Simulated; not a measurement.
# Br4Lu2, r2SCAN: a self-consistent calculation at fixed positions

Program: an electronic-structure code (development build), plane waves with its own PAW datasets. The cell is disordered. It was generated, and needn't be a real material.

## Input

Lengths are in Å, energies in eV and positions fractional. Keys for the starting density, mixing and convergence are left out.

```yaml
crystal:
  lattice:
    - [5.302398, -0.1656, -0.974629]
    - [1.135488, 5.983839, -0.496554]
    - [-0.128924, 1.043961, 6.37718]
  atoms:
    - { symbol: Br, position: [0.127926, 0.720946, 0.692967] }
    - { symbol: Br, position: [0.962855, 0.40207, 0.938874] }
    - { symbol: Br, position: [0.883203, 0.4742, 0.361448] }
    - { symbol: Br, position: [0.59242, 0.787186, 0.957965] }
    - { symbol: Lu, position: [0.130837, 0.912244, 0.211632] }
    - { symbol: Lu, position: [0.489479, 0.238894, 0.606165] }
kpoints:
  mp_grid: { grid: [4, 3, 3], shift: [0.5, 0.5, 0.0] }
magnetization:
  spin_polarized: false
scf:
  occupations: { method: gaussian, width: 0.0445 }
  lower_state_search: "off"
hamiltonian:
  pseudopotentials: { kind: paw }
  xc: r2scan
basis:
  ecutwfc: 500
```

## Result

- Free energy: -40661.1552 eV per cell, -6776.8592 eV per atom (its zero depends on the PAW datasets)
- Energy extrapolated to zero smearing: -40661.1552 eV per cell
- Valence electrons: 78
- k-points at the start of the run: 18
- Spin: not polarised

Electrons near each atom are the smooth valence density's integral over a sphere (radii in Å: Br 1.40, Lu 1.40). The spheres may overlap, only waves up to 11 Å⁻¹ are summed, and the values aren't ionic charges.

| Atom | Electrons |
|---|---|
| Br 1 | 6.13 |
| Br 2 | 6.11 |
| Br 3 | 6.10 |
| Br 4 | 6.10 |
| Lu 5 | 22.44 |
| Lu 6 | 22.43 |

Long-wave Fourier components of the smooth valence density, as its integral over the cell times exp(-iG·r), in electrons:

| h k l | d, Å | Re | Im |
|---|---|---|---|
| 0 0 1 | 6.289 | -7.05 | -3.22 |
| 0 1 0 | 5.987 | 10.5 | -3.61 |
| 1 0 0 | 5.189 | 1.51 | -13.1 |
| 0 1 1 | 4.601 | 21.3 | 4.77 |
| 1 0 -1 | 4.517 | 25.3 | 25.1 |
| 1 1 0 | 4.343 | 9.66 | 7.76 |
| 0 1 -1 | 4.112 | -13.6 | 32.6 |
| 1 1 -1 | 3.757 | 22.2 | -3.66 |
| 1 0 1 | 3.631 | 6.45 | -22.9 |
| 1 -1 0 | 3.602 | -5.15 | -36.4 |
| 1 -1 -1 | 3.472 | 9.44 | 21.9 |
| 1 1 1 | 3.415 | -16.7 | -35.5 |
| 0 0 2 | 3.144 | -9.17 | -20.3 |
| 1 0 -2 | 2.996 | -4.90 | 1.24 |

This state isn't known to be the ground state.
